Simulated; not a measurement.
# Pr2As6, PBE: a self-consistent calculation at fixed positions

Program: an electronic-structure code (development build), plane waves with its own PAW datasets. The cell is a known structure type with other elements put in, then strained and with its atoms displaced. It was generated, and needn't be a real material.

## Input

Lengths are in Å, energies in eV and positions fractional. Keys for the starting density, mixing and convergence are left out.

```yaml
crystal:
  lattice:
    - [6.735496, 0.002322, 0.005104]
    - [0.001803, 5.217568, 0.003616]
    - [0.004044, 0.00369, 5.336808]
  atoms:
    - { symbol: Pr, position: [0.972914, 0.014875, 0.650867] }
    - { symbol: Pr, position: [0.444422, 0.501242, 0.353309] }
    - { symbol: As, position: [0.983645, 0.457908, 0.350888] }
    - { symbol: As, position: [0.480957, 0.027612, 0.661382] }
    - { symbol: As, position: [0.291909, 0.94284, 0.162313] }
    - { symbol: As, position: [0.7546, 0.968964, 0.150576] }
    - { symbol: As, position: [0.753464, 0.488965, 0.828344] }
    - { symbol: As, position: [0.257865, 0.486809, 0.809932] }
kpoints:
  mp_grid: { grid: [3, 4, 4], shift: [0.5, 0.0, 0.5] }
magnetization:
  spin_polarized: false
scf:
  occupations: { method: fermi_dirac }
  lower_state_search: "off"
hamiltonian:
  pseudopotentials: { kind: paw }
  xc: pbe
basis:
  ecutwfc: 420
```

## Result

- Free energy: -43007.9510 eV per cell, -5375.9939 eV per atom (its zero depends on the PAW datasets)
- Energy extrapolated to zero smearing: -43007.5770 eV per cell
- Valence electrons: 116
- k-points at the start of the run: 24
- Spin: not polarised

Electrons near each atom are the smooth valence density's integral over a sphere (radii in Å: Pr 1.40, As 1.40). The spheres may overlap, only waves up to 11 Å⁻¹ are summed, and the values aren't ionic charges.

| Atom | Electrons |
|---|---|
| Pr 1 | 10.43 |
| Pr 2 | 10.52 |
| As 3 | 13.84 |
| As 4 | 13.81 |
| As 5 | 13.89 |
| As 6 | 13.78 |
| As 7 | 13.79 |
| As 8 | 13.89 |

Long-wave Fourier components of the smooth valence density, as its integral over the cell times exp(-iG·r), in electrons:

| h k l | d, Å | Re | Im |
|---|---|---|---|
| 1 0 0 | 6.736 | -3.02 | -1.63 |
| 0 0 1 | 5.337 | -0.69 | 2.61 |
| 0 1 0 | 5.218 | -0.83 | -1.33 |
| 1 0 1 | 4.186 | -3.12 | -2.02 |
| 1 0 -1 | 4.180 | -1.55 | 8.27 |
| 1 1 0 | 4.126 | -8.11 | -0.42 |
| 1 -1 0 | 4.123 | -11.7 | 5.43 |
| 0 1 1 | 3.733 | 10.0 | -2.85 |
| 0 1 -1 | 3.728 | -3.33 | 14.6 |
| 2 0 0 | 3.368 | -9.50 | 18.9 |
| 1 1 1 | 3.268 | 0.51 | -0.10 |
| 1 -1 -1 | 3.263 | -2.23 | -5.17 |
| 1 -1 1 | 3.263 | 7.63 | 2.59 |
| 1 1 -1 | 3.261 | 7.13 | -0.17 |

This state isn't known to be the ground state.
